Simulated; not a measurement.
# TlMg2, a composed functional: a self-consistent calculation at fixed positions

Program: an electronic-structure code (development build), plane waves with its own PAW datasets. The cell is a known structure type with other elements put in, then strained and with its atoms displaced. It was generated, and needn't be a real material.

## Input

Lengths are in Å, energies in eV and positions fractional. Keys for the starting density, mixing and convergence are left out.

```yaml
crystal:
  lattice:
    - [-0.003505, 3.673575, 3.502233]
    - [3.400555, 0.230277, 3.268451]
    - [3.551772, 3.591009, 0.07906]
  atoms:
    - { symbol: Tl, position: [0.034673, 0.964061, 0.974416] }
    - { symbol: Mg, position: [0.244714, 0.358688, 0.215171] }
    - { symbol: Mg, position: [0.776041, 0.644665, 0.782416] }
kpoints:
  mp_grid: { grid: [5, 5, 5], shift: [0.0, 0.0, 0.0] }
magnetization:
  spin_polarized: false
scf:
  occupations: { method: tetrahedron }
  lower_state_search: "off"
hamiltonian:
  pseudopotentials: { kind: paw }
  xc: { exchange: slater, correlation: pbe }
basis:
  ecutwfc: 420
```

## Result

- Free energy: -14828.0206 eV per cell, -4942.6735 eV per atom (its zero depends on the PAW datasets)
- Valence electrons: 33
- k-points at the start of the run: 63
- Spin: not polarised

Electrons near each atom are the smooth valence density's integral over a sphere (radii in Å: Tl 1.40, Mg 1.40). The spheres may overlap, only waves up to 11 Å⁻¹ are summed, and the values aren't ionic charges.

| Atom | Electrons |
|---|---|
| Tl 1 | 11.54 |
| Mg 2 | 9.14 |
| Mg 3 | 8.92 |

Long-wave Fourier components of the smooth valence density, as its integral over the cell times exp(-iG·r), in electrons:

| h k l | d, Å | Re | Im |
|---|---|---|---|
| 1 0 0 | 4.102 | 10.4 | -2.07 |
| 1 1 1 | 4.087 | 14.6 | 1.14 |
| 0 0 1 | 3.965 | 12.0 | 1.44 |
| 0 1 0 | 3.739 | -1.49 | 2.02 |
| 1 0 1 | 3.503 | -6.24 | 0.34 |
| 0 1 1 | 3.473 | -5.98 | 3.06 |
| 1 1 0 | 3.333 | -4.59 | 1.01 |
| 2 1 1 | 2.535 | 18.0 | -1.96 |
| 1 1 2 | 2.524 | 18.1 | 1.00 |
| 1 0 -1 | 2.465 | 17.7 | -2.89 |
| 1 -1 0 | 2.412 | 13.6 | -2.67 |
| 1 2 1 | 2.349 | 10.8 | 1.39 |
| 0 1 -1 | 2.310 | 12.5 | 0.23 |
| 2 1 2 | 2.176 | 3.64 | 0.55 |

This state isn't known to be the ground state.
